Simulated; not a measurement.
# MoCl6Cs2, r2SCAN: a self-consistent calculation at fixed positions

Program: an electronic-structure code (development build), plane waves with its own PAW datasets. The cell is a known structure type with other elements put in, then strained and with its atoms displaced. It was generated, and needn't be a real material.

## Input

Lengths are in Å, energies in eV and positions fractional. Keys for the starting density, mixing and convergence are left out.

```yaml
crystal:
  lattice:
    - [0.004406, 5.106917, 5.103945]
    - [5.10287, 0.003387, 5.104964]
    - [5.10551, 5.110576, 0.000746]
  atoms:
    - { symbol: Mo, position: [0.020401, 0.957779, 0.03218] }
    - { symbol: Cl, position: [0.815426, 0.167037, 0.25551] }
    - { symbol: Cl, position: [0.225804, 0.744686, 0.278988] }
    - { symbol: Cl, position: [0.173914, 0.786006, 0.799946] }
    - { symbol: Cl, position: [0.755201, 0.222338, 0.756106] }
    - { symbol: Cl, position: [0.197517, 0.251548, 0.788094] }
    - { symbol: Cl, position: [0.727497, 0.778402, 0.259576] }
    - { symbol: Cs, position: [0.20912, 0.262979, 0.222342] }
    - { symbol: Cs, position: [0.789482, 0.784243, 0.674793] }
kpoints:
  mp_grid: { grid: [3, 3, 3], shift: [0.0, 0.0, 0.0] }
magnetization:
  spin_polarized: false
scf:
  occupations: { method: fermi_dirac }
  lower_state_search: "off"
hamiltonian:
  pseudopotentials: { kind: paw }
  xc: r2scan
basis:
  ecutwfc: 500
```

## Result

- Free energy: -22853.3076 eV per cell, -2539.2564 eV per atom (its zero depends on the PAW datasets)
- Energy extrapolated to zero smearing: -22853.1394 eV per cell
- Valence electrons: 74
- k-points at the start of the run: 14
- Spin: not polarised

Electrons near each atom are the smooth valence density's integral over a sphere (radii in Å: Mo 1.40, Cl 1.28, Cs 1.40). The spheres may overlap, only waves up to 11 Å⁻¹ are summed, and the values aren't ionic charges.

| Atom | Electrons |
|---|---|
| Mo 1 | 12.87 |
| Cl 2 | 6.41 |
| Cl 3 | 6.30 |
| Cl 4 | 6.42 |
| Cl 5 | 6.20 |
| Cl 6 | 6.25 |
| Cl 7 | 6.24 |
| Cs 8 | 6.70 |
| Cs 9 | 6.74 |

Long-wave Fourier components of the smooth valence density, as the integral over the cell of the density times exp(-iG·r), in electrons:

| h k l | d, Å | Re | Im |
|---|---|---|---|
| 1 1 1 | 5.897 | 10.6 | -1.12 |
| 0 0 1 | 5.896 | 11.3 | -3.21 |
| 0 1 0 | 5.892 | 18.1 | 3.35 |
| 1 0 0 | 5.891 | 21.9 | -0.74 |
| 1 0 1 | 5.107 | 9.55 | -7.34 |
| 1 1 0 | 5.104 | 10.7 | 5.35 |
| 0 1 1 | 5.102 | 11.7 | -3.87 |
| 1 1 2 | 3.612 | 7.24 | 2.09 |
| 0 1 -1 | 3.610 | 5.84 | 0.76 |
| 2 1 1 | 3.610 | 7.06 | -3.02 |
| 1 2 1 | 3.609 | 8.92 | 3.05 |
| 1 0 -1 | 3.608 | 9.50 | -4.98 |
| 1 -1 0 | 3.607 | 9.96 | 1.66 |
| 2 1 2 | 3.080 | 7.89 | -1.97 |

This state isn't known to be the ground state.
